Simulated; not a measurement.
# C4O4, a composed functional: a self-consistent calculation at fixed positions

Program: an electronic-structure code (development build), plane waves with its own PAW datasets. The cell is strained, with displaced atoms. It was generated, and needn't be a real material.

## Input

Lengths are in Å, energies in eV and positions fractional. Keys for the starting density, mixing and convergence are left out.

```yaml
crystal:
  lattice:
    - [5.52551056, 0.00505345, -0.001684]
    - [0.00505345, 5.52296853, 0.01275005]
    - [-0.001684, 0.01275005, 5.51617768]
  atoms:
    - { symbol: C, position: [0.95431785, 0.94767025, 0.94051146] }
    - { symbol: C, position: [0.52864385, 0.03967935, 0.44447569] }
    - { symbol: C, position: [0.44655203, 0.54313167, 0.05145335] }
    - { symbol: C, position: [0.01943655, 0.46000027, 0.55761892] }
    - { symbol: O, position: [0.06773902, 0.07922739, 0.07769975] }
    - { symbol: O, position: [0.42947953, 0.91359429, 0.57163209] }
    - { symbol: O, position: [0.5639118, 0.42331163, 0.93879145] }
    - { symbol: O, position: [0.91831895, 0.56341759, 0.44139902] }
kpoints:
  mp_grid: { grid: [2, 2, 2], shift: [0, 0, 0] }
magnetization:
  spin_polarized: false
scf:
  occupations: { method: fermi_dirac, width: 0.0216 }
hamiltonian:
  pseudopotentials: { kind: paw }
  xc: { exchange: pbe, correlation: pbe, exx: { coeff: 0.407 } }
basis:
  ecutwfc: 420
```

## Result

The hybrid ran on the mesh above. Its free energy and density were then corrected to a 3×3×3 mesh, by adding the change that a PBE run showed between the two meshes.

- Free energy: -3264.3420 eV per cell, -408.0427 eV per atom (its zero depends on the PAW datasets)
- Valence electrons: 40
- k-points at the start of the run: 8
- Spin: not polarised

Electrons near each atom are the smooth valence density's integral over a sphere (radii in Å: C 1.06, O 0.95). The spheres may overlap, only waves up to 11 Å⁻¹ are summed, and the values aren't ionic charges.

| Atom | Electrons |
|---|---|
| C 1 | 4.21 |
| C 2 | 4.73 |
| C 3 | 4.81 |
| C 4 | 5.40 |
| O 5 | 5.86 |
| O 6 | 6.04 |
| O 7 | 6.06 |
| O 8 | 6.26 |

Long-wave Fourier components of the smooth valence density, as its integral over the cell times exp(-iG·r), in electrons:

| h k l | d, Å | Re | Im |
|---|---|---|---|
| 1 0 0 | 5.526 | -0.14 | 0.19 |
| 0 1 0 | 5.523 | -0.51 | 0.06 |
| 0 0 1 | 5.516 | -0.13 | 0.09 |
| 0 1 1 | 3.912 | -0.62 | -5.80 |
| 1 1 0 | 3.910 | -0.04 | -5.67 |
| 1 0 -1 | 3.905 | -0.17 | 2.90 |
| 1 -1 0 | 3.903 | -0.28 | -4.50 |
| 1 0 1 | 3.903 | -0.48 | -4.22 |
| 0 1 -1 | 3.894 | 0.85 | -5.14 |
| 1 1 1 | 3.194 | 20.6 | 2.28 |
| 1 -1 -1 | 3.192 | 21.1 | 2.04 |
| 1 1 -1 | 3.186 | 21.2 | 1.19 |
| 1 -1 1 | 3.180 | 21.1 | -1.11 |
| 2 0 0 | 2.763 | 17.0 | 1.73 |

This state isn't known to be the ground state.
